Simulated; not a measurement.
# Si2S2Hf2, r2SCAN0: a self-consistent calculation at fixed positions

Program: an electronic-structure code (development build), plane waves with its own PAW datasets. The cell is strained, with displaced atoms. It was generated, and needn't be a real material.

## Input

Lengths are in Å, energies in eV and positions fractional. Keys for the starting density, mixing and convergence are left out.

```yaml
crystal:
  lattice:
    - [3.42192, -0.013398, -0.035432]
    - [-0.013398, 3.327992, 0.085026]
    - [-0.080526, 0.19324, 7.916449]
  atoms:
    - { symbol: Si, position: [0.040537, 0.999014, 0.003206] }
    - { symbol: Si, position: [0.475415, 0.519904, 0.005277] }
    - { symbol: S, position: [0.012896, 0.495193, 0.619113] }
    - { symbol: S, position: [0.489015, 0.979422, 0.380315] }
    - { symbol: Hf, position: [0.035614, 0.502176, 0.258598] }
    - { symbol: Hf, position: [0.484146, 0.023373, 0.739553] }
kpoints:
  mp_grid: { grid: [3, 3, 1], shift: [0, 0, 0] }
magnetization:
  spin_polarized: false
scf:
  occupations: { method: fermi_dirac }
hamiltonian:
  pseudopotentials: { kind: paw }
  xc: r2scan0
basis:
  ecutwfc: 500
```

## Result

The hybrid ran on the mesh above. Its free energy and density were then corrected to a 5×5×3 mesh, by adding the change that an r2SCAN run showed between the two meshes.

- Free energy: -34552.7224 eV per cell, -5758.7871 eV per atom (its zero depends on the PAW datasets)
- Valence electrons: 72
- k-points at the start of the run: 5
- Spin: not polarised

Electrons near each atom are the smooth valence density's integral over a sphere (radii in Å: Si 1.40, S 1.32, Hf 1.40). The spheres may overlap, only waves up to 11 Å⁻¹ are summed, and the values aren't ionic charges.

| Atom | Electrons |
|---|---|
| Si 1 | 4.16 |
| Si 2 | 4.16 |
| S 3 | 5.68 |
| S 4 | 5.68 |
| Hf 5 | 24.32 |
| Hf 6 | 24.24 |

Long-wave Fourier components of the smooth valence density, as the integral over the cell of the density times exp(-iG·r), in electrons:

| h k l | d, Å | Re | Im |
|---|---|---|---|
| 0 0 1 | 7.908 | -3.94 | -0.22 |
| 0 0 2 | 3.954 | -35.7 | -0.68 |
| 1 0 0 | 3.421 | -0.40 | -7.28 |
| 0 1 0 | 3.325 | -0.24 | -1.95 |
| 1 0 -1 | 3.163 | 2.41 | 31.5 |
| 0 1 1 | 3.121 | 3.03 | 31.7 |
| 1 0 1 | 3.117 | -1.99 | -31.1 |
| 0 1 -1 | 3.012 | -3.27 | -30.8 |
| 0 0 3 | 2.636 | 9.45 | -0.01 |
| 1 0 -2 | 2.614 | 0.13 | 5.14 |
| 0 1 2 | 2.610 | -0.45 | 2.64 |
| 1 0 2 | 2.562 | 0.39 | 4.31 |
| 0 1 -2 | 2.485 | 0.83 | 2.00 |
| 1 -1 0 | 2.393 | -30.7 | -0.23 |

This state isn't known to be the ground state.
